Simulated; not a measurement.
# Te8P2, BLYP: a self-consistent calculation at fixed positions

Program: an electronic-structure code (development build), plane waves with its own PAW datasets. The cell is a known structure type with other elements put in, at an estimated volume. It was generated, and needn't be a real material.

## Input

Lengths are in Å, energies in eV and positions fractional. Keys for the starting density, mixing and convergence are left out.

```yaml
crystal:
  lattice:
    - [6.321322, 0.0, 0.0]
    - [0.0, 6.321322, 0.0]
    - [0.0, 0.0, 6.793712]
  atoms:
    - { symbol: Te, position: [0.23566, 0.0916, 0.0] }
    - { symbol: Te, position: [0.9084, 0.23566, 0.0] }
    - { symbol: Te, position: [0.76434, 0.9084, 0.0] }
    - { symbol: Te, position: [0.0916, 0.76434, 0.0] }
    - { symbol: Te, position: [0.23566, 0.9084, 0.5] }
    - { symbol: Te, position: [0.9084, 0.76434, 0.5] }
    - { symbol: Te, position: [0.76434, 0.0916, 0.5] }
    - { symbol: Te, position: [0.0916, 0.23566, 0.5] }
    - { symbol: P, position: [0.0, 0.0, 0.25] }
    - { symbol: P, position: [0.0, 0.0, 0.75] }
kpoints:
  mp_grid: { grid: [3, 3, 3], shift: [0.0, 0.0, 0.0] }
magnetization:
  spin_polarized: false
scf:
  occupations: { method: fermi_dirac, width: 0.0109 }
  lower_state_search: "off"
hamiltonian:
  pseudopotentials: { kind: paw }
  xc: blyp
basis:
  ecutwfc: 420
```

## Result

- Free energy: -57448.4918 eV per cell, -5744.8492 eV per atom (its zero depends on the PAW datasets)
- Energy extrapolated to zero smearing: -57448.4885 eV per cell
- Valence electrons: 138
- k-points at the start of the run: 6
- Spin: not polarised

Electrons near each atom are the smooth valence density's integral over a sphere (radii in Å: Te 1.40, P 1.39). The spheres may overlap, only waves up to 11 Å⁻¹ are summed, and the values aren't ionic charges.

| Atom | Electrons |
|---|---|
| Te 1 | 15.17 |
| Te 2 | 15.17 |
| Te 3 | 15.17 |
| Te 4 | 15.17 |
| Te 5 | 15.17 |
| Te 6 | 15.17 |
| Te 7 | 15.17 |
| Te 8 | 15.17 |
| P 9 | 6.62 |
| P 10 | 6.62 |

Long-wave Fourier components of the smooth valence density, as its integral over the cell times exp(-iG·r), in electrons:

| h k l | d, Å | Re | Im |
|---|---|---|---|
| 0 1 0 | 6.321 | 59.5 | 0.00 |
| 1 0 0 | 6.321 | 59.5 | 0.00 |
| 1 1 0 | 4.470 | 13.7 | 0.00 |
| 1 -1 0 | 4.470 | 13.7 | 0.00 |
| 0 0 2 | 3.397 | 78.0 | 0.00 |
| 0 2 0 | 3.161 | -18.6 | 0.00 |
| 2 0 0 | 3.161 | -18.6 | 0.00 |
| 0 1 2 | 2.992 | 31.1 | 0.00 |
| 0 1 -2 | 2.992 | 31.1 | 0.00 |
| 1 0 2 | 2.992 | 31.1 | 0.00 |
| 1 0 -2 | 2.992 | 31.1 | 0.00 |
| 1 2 0 | 2.827 | -24.9 | 0.00 |
| 1 -2 0 | 2.827 | -24.9 | 0.00 |
| 2 1 0 | 2.827 | -24.9 | 0.00 |

This state isn't known to be the ground state.
